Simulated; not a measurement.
# SrF3Ta, PBE: a self-consistent calculation at fixed positions

Program: an electronic-structure code (development build), plane waves with its own PAW datasets. The cell is a known structure type with other elements put in, then strained and with its atoms displaced. It was generated, and needn't be a real material.

## Input

Lengths are in Å, energies in eV and positions fractional. Keys for the starting density, mixing and convergence are left out.

```yaml
crystal:
  lattice:
    - [4.039319, 0.004591, -0.019615]
    - [0.004591, 4.035155, -0.013045]
    - [-0.019615, -0.013045, 4.020981]
  atoms:
    - { symbol: Sr, position: [0.487902, 0.486042, 0.519418] }
    - { symbol: F, position: [0.518357, 0.007021, 0.010821] }
    - { symbol: F, position: [0.025317, 0.494723, 0.017522] }
    - { symbol: F, position: [0.962996, 0.995566, 0.527356] }
    - { symbol: Ta, position: [0.981885, 0.037249, 0.009026] }
kpoints:
  mp_grid: { grid: [5, 5, 5], shift: [0.5, 0.0, 0.5] }
magnetization:
  spin_polarized: false
scf:
  occupations: { method: fermi_dirac }
  lower_state_search: "off"
hamiltonian:
  pseudopotentials: { kind: paw }
  xc: pbe
basis:
  ecutwfc: 420
```

## Result

- Free energy: -15898.8083 eV per cell, -3179.7617 eV per atom (its zero depends on the PAW datasets)
- Energy extrapolated to zero smearing: -15898.7202 eV per cell
- Valence electrons: 44
- k-points at the start of the run: 63
- Spin: not polarised

Electrons near each atom are the smooth valence density's integral over a sphere (radii in Å: Sr 1.40, F 0.96, Ta 1.40). The spheres may overlap, only waves up to 11 Å⁻¹ are summed, and the values aren't ionic charges.

| Atom | Electrons |
|---|---|
| Sr 1 | 8.18 |
| F 2 | 6.84 |
| F 3 | 6.85 |
| F 4 | 6.83 |
| Ta 5 | 12.34 |

Long-wave Fourier components of the smooth valence density, as its integral over the cell times exp(-iG·r), in electrons:

| h k l | d, Å | Re | Im |
|---|---|---|---|
| 1 0 0 | 4.039 | 8.36 | 1.62 |
| 0 1 0 | 4.035 | 8.41 | -2.90 |
| 0 0 1 | 4.021 | 8.63 | 0.20 |
| 1 0 -1 | 2.864 | 5.70 | -0.13 |
| 1 1 0 | 2.858 | 5.33 | 2.77 |
| 0 1 -1 | 2.857 | 5.37 | -1.88 |
| 1 -1 0 | 2.852 | 4.97 | 4.52 |
| 0 1 1 | 2.839 | 5.13 | -1.39 |
| 1 0 1 | 2.836 | 5.22 | -0.58 |
| 1 1 -1 | 2.342 | -11.7 | -2.66 |
| 1 -1 -1 | 2.329 | -12.3 | 0.24 |
| 1 -1 1 | 2.323 | -12.2 | 3.67 |
| 1 1 1 | 2.317 | -12.0 | 0.74 |
| 2 0 0 | 2.020 | 17.0 | 0.77 |

This state isn't known to be the ground state.
